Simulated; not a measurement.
# O8Ni2Mn4, PBE +U: a self-consistent calculation at fixed positions

Program: an electronic-structure code (development build), plane waves with its own PAW datasets. The cell is strained, with displaced atoms. It was generated, and needn't be a real material.

## Input

Lengths are in Å, energies in eV and positions fractional. Keys for the starting density, mixing and convergence are left out.

```yaml
crystal:
  lattice:
    - [0.110133, 4.009323, 4.107278]
    - [4.1525, -0.084818, 4.302228]
    - [3.985608, 4.037382, 0.082074]
  atoms:
    - { symbol: O, position: [0.361283, 0.37613, 0.387479] }
    - { symbol: O, position: [0.390708, 0.858267, 0.876764] }
    - { symbol: O, position: [0.378798, 0.387149, 0.853542] }
    - { symbol: O, position: [0.864612, 0.419876, 0.846223] }
    - { symbol: O, position: [0.817449, 0.398359, 0.376852] }
    - { symbol: O, position: [0.86051, 0.861632, 0.86057] }
    - { symbol: O, position: [0.39338, 0.811579, 0.40724] }
    - { symbol: O, position: [0.854721, 0.882388, 0.402552] }
    - { symbol: Ni, position: [0.984729, 0.983074, 0.00866] }
    - { symbol: Ni, position: [0.228365, 0.232435, 0.273274] }
    - { symbol: Mn, position: [0.643014, 0.598815, 0.656814] }
    - { symbol: Mn, position: [0.132242, 0.618984, 0.630972] }
    - { symbol: Mn, position: [0.634784, 0.643634, 0.104279] }
    - { symbol: Mn, position: [0.646023, 0.122884, 0.62566] }
kpoints:
  mp_grid: { grid: [4, 4, 4], shift: [0.5, 0.5, 0.0] }
magnetization:
  spin_polarized: true
scf:
  occupations: { method: fermi_dirac }
hamiltonian:
  pseudopotentials: { kind: paw }
  xc: pbe
  hubbard:
    projectors: all-electron-ortho-atomic
    sites:
      - { species: Mn, l: d, u_eff: 2.77 }
      - { species: Ni, l: d, u_eff: 2.04 }
basis:
  ecutwfc: 420
```

## Result

- Free energy: -31803.7372 eV per cell, -2271.6955 eV per atom (its zero depends on the PAW datasets)
- Energy extrapolated to zero smearing: -31803.6689 eV per cell
- Valence electrons: 144
- k-points at the start of the run: 32
- Spin: collinear
- Total spin moment of the cell: about 12.0 μB

Electrons near each atom are the smooth valence density's integral over a sphere (radii in Å: O 0.95, Ni 1.38, Mn 1.40). The spheres may overlap, only waves up to 11 Å⁻¹ are summed, and the values aren't ionic charges. The spin moments are the program's own, from other spheres that don't overlap.

| Atom | Electrons | Spin moment, μB |
|---|---|---|
| O 1 | 5.70 | -0.09 |
| O 2 | 5.77 | -0.04 |
| O 3 | 5.78 | -0.03 |
| O 4 | 5.90 | 0.00 |
| O 5 | 5.84 | -0.05 |
| O 6 | 5.90 | 0.00 |
| O 7 | 5.79 | -0.06 |
| O 8 | 5.79 | -0.07 |
| Ni 9 | 18.19 | -1.26 |
| Ni 10 | 17.98 | -1.35 |
| Mn 11 | 15.85 | 2.90 |
| Mn 12 | 15.60 | 3.16 |
| Mn 13 | 15.72 | 3.16 |
| Mn 14 | 15.44 | 3.26 |

Long-wave Fourier components of the smooth valence density, as its integral over the cell times exp(-iG·r), in electrons:

| h k l | d, Å | Re | Im |
|---|---|---|---|
| 0 1 0 | 4.881 | -4.94 | 6.82 |
| 1 1 1 | 4.749 | -6.75 | -2.08 |
| 0 0 1 | 4.622 | -4.08 | 7.59 |
| 1 0 0 | 4.583 | -0.70 | 8.32 |
| 1 1 0 | 4.155 | 0.41 | -0.13 |
| 1 0 1 | 4.064 | -4.18 | 1.20 |
| 0 1 1 | 4.007 | -1.15 | 1.50 |
| 1 2 1 | 2.987 | 27.0 | 3.12 |
| 0 1 -1 | 2.945 | 27.0 | 12.3 |
| 1 -1 0 | 2.872 | 27.6 | 1.13 |
| 2 1 1 | 2.868 | 26.7 | 2.56 |
| 1 1 2 | 2.836 | 27.1 | 1.21 |
| 1 0 -1 | 2.792 | 26.0 | 5.96 |
| 1 2 0 | 2.563 | 23.4 | 29.1 |

This state isn't known to be the ground state.
